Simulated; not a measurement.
# Si2Se4Cd, r2SCAN: a self-consistent calculation at fixed positions

Program: an electronic-structure code (development build), plane waves with its own PAW datasets. The cell is a known structure type with other elements put in, at an estimated volume. It was generated, and needn't be a real material.

## Input

Lengths are in Å, energies in eV and positions fractional. Keys for the starting density, mixing and convergence are left out.

```yaml
crystal:
  lattice:
    - [0.0, 5.340422, 0.0]
    - [5.340422, 0.0, 0.0]
    - [2.670211, 2.670211, -5.165847]
  atoms:
    - { symbol: Si, position: [0.75, 0.25, 0.5] }
    - { symbol: Se, position: [0.3738, 0.4384, 0.7104] }
    - { symbol: Se, position: [0.5616, 0.0842, 0.2896] }
    - { symbol: Se, position: [0.9158, 0.8512, 0.7104] }
    - { symbol: Se, position: [0.1488, 0.6262, 0.2896] }
    - { symbol: Si, position: [0.5, 0.5, 0.0] }
    - { symbol: Cd, position: [0.0, 0.0, 0.0] }
kpoints:
  mp_grid: { grid: [4, 4, 4], shift: [0.0, 0.0, 0.0] }
magnetization:
  spin_polarized: false
scf:
  occupations: { method: tetrahedron }
  lower_state_search: "off"
hamiltonian:
  pseudopotentials: { kind: paw }
  xc: r2scan
basis:
  ecutwfc: 500
```

## Result

- Free energy: -31458.7027 eV per cell, -4494.1004 eV per atom (its zero depends on the PAW datasets)
- Valence electrons: 92
- k-points at the start of the run: 14
- Spin: not polarised

Electrons near each atom are the smooth valence density's integral over a sphere (radii in Å: Si 1.40, Se 1.40, Cd 1.40). The spheres may overlap, only waves up to 11 Å⁻¹ are summed, and the values aren't ionic charges.

| Atom | Electrons |
|---|---|
| Si 1 | 3.46 |
| Se 2 | 15.25 |
| Se 3 | 15.25 |
| Se 4 | 15.25 |
| Se 5 | 15.25 |
| Si 6 | 3.47 |
| Cd 7 | 19.02 |

Long-wave Fourier components of the smooth valence density, as its integral over the cell times exp(-iG·r), in electrons:

| h k l | d, Å | Re | Im |
|---|---|---|---|
| 0 0 1 | 5.166 | 3.52 | 0.00 |
| 0 1 0 | 4.744 | 12.1 | 6.25 |
| 0 1 1 | 4.744 | 12.1 | -6.25 |
| 1 0 0 | 4.744 | 12.1 | -6.25 |
| 1 0 1 | 4.744 | 12.1 | 6.25 |
| 1 1 1 | 3.776 | 13.4 | 0.00 |
| 1 -1 0 | 3.776 | 13.4 | 0.00 |
| 1 1 0 | 3.049 | 16.1 | 40.8 |
| 1 1 2 | 3.049 | 16.1 | -40.8 |
| 1 -1 1 | 3.049 | 16.1 | 40.8 |
| 1 -1 -1 | 3.049 | 16.1 | -40.8 |
| 0 1 2 | 2.894 | 15.0 | -4.33 |
| 0 1 -1 | 2.894 | 15.0 | 4.33 |
| 1 0 2 | 2.894 | 15.0 | 4.33 |

This state isn't known to be the ground state.
